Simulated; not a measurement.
# NiAlF5, PBE with spin-orbit coupling: a self-consistent calculation at fixed positions

Program: an electronic-structure code (development build), plane waves with its own PAW datasets. The cell is a known structure type with other elements put in, then strained and with its atoms displaced. It was generated, and needn't be a real material.

## Input

Lengths are in Å, energies in eV and positions fractional. Keys for the starting density, mixing and convergence are left out.

```yaml
crystal:
  lattice:
    - [0.019458, 0.026156, 3.392101]
    - [3.70271, -3.067255, 1.693407]
    - [3.506389, 2.857319, -1.653491]
  atoms:
    - { symbol: Ni, position: [0.904092, 0.044178, 0.967756], spin: 2, spin_axis: [0.00574, 0.00771, 0.99995] }
    - { symbol: Al, position: [0.970784, 0.516971, 0.488038] }
    - { symbol: F, position: [0.938605, 0.743767, 0.735302] }
    - { symbol: F, position: [0.002499, 0.242169, 0.256828] }
    - { symbol: F, position: [0.515222, 0.495846, 0.544928] }
    - { symbol: F, position: [0.628621, 0.806769, 0.187812] }
    - { symbol: F, position: [0.304726, 0.214328, 0.809747] }
kpoints:
  mp_grid: { grid: [6, 4, 4], shift: [0.0, 0.5, 0.0] }
magnetization:
  noncollinear: true
  spin_orbit: true
scf:
  occupations: { method: fermi_dirac, width: 0.0429 }
hamiltonian:
  pseudopotentials: { kind: paw_fr }
  xc: pbe
basis:
  ecutwfc: 420
```

## Result

- Free energy: -10422.9664 eV per cell, -1488.9952 eV per atom (its zero depends on the PAW datasets)
- Energy extrapolated to zero smearing: -10422.9663 eV per cell
- Valence electrons: 56
- k-points at the start of the run: 96
- Spin: spinor wavefunctions
- Total spin moment of the cell: about (0.0, 0.0, 2.0) μB

Electrons near each atom are the smooth valence density's integral over a sphere (radii in Å: Ni 1.38, Al 1.40, F 0.96). The spheres may overlap, only waves up to 11 Å⁻¹ are summed, and the values aren't ionic charges. The spin moments are the program's own, under a smooth weight round each atom that overlaps its neighbours', so an atom can show some of a neighbour's spin and they needn't add up to the total.

| Atom | Electrons | Spin moment (x, y, z), μB |
|---|---|---|
| Ni 1 | 18.14 | 0.01, 0.02, 1.68 |
| Al 2 | 5.54 | 0.00, 0.00, 0.03 |
| F 3 | 6.83 | 0.00, 0.00, 0.10 |
| F 4 | 6.83 | 0.00, 0.00, 0.18 |
| F 5 | 6.90 | 0.00, 0.00, 0.01 |
| F 6 | 6.79 | 0.00, 0.00, 0.12 |
| F 7 | 6.85 | 0.00, 0.00, 0.25 |

Long-wave Fourier components of the smooth valence density, as its integral over the cell times exp(-iG·r), in electrons:

| h k l | d, Å | Re | Im |
|---|---|---|---|
| 0 1 0 | 4.721 | 11.0 | -4.49 |
| 0 0 1 | 4.456 | 11.7 | 4.80 |
| 0 1 1 | 3.600 | 20.7 | -4.14 |
| 1 1 0 | 3.082 | 5.20 | 1.90 |
| 1 0 -1 | 3.054 | 8.21 | 4.26 |
| 0 1 -1 | 2.971 | 19.8 | -3.73 |
| 1 0 0 | 2.966 | 10.8 | 8.98 |
| 1 1 -1 | 2.926 | 17.5 | 2.49 |
| 0 2 0 | 2.361 | -2.35 | -5.83 |
| 1 2 0 | 2.315 | -1.85 | -1.73 |
| 1 -1 -1 | 2.311 | -8.48 | 4.50 |
| 0 2 1 | 2.272 | 8.63 | -3.10 |
| 1 1 1 | 2.268 | -8.14 | 4.36 |
| 1 0 -2 | 2.228 | -3.46 | -1.30 |

This state isn't known to be the ground state.
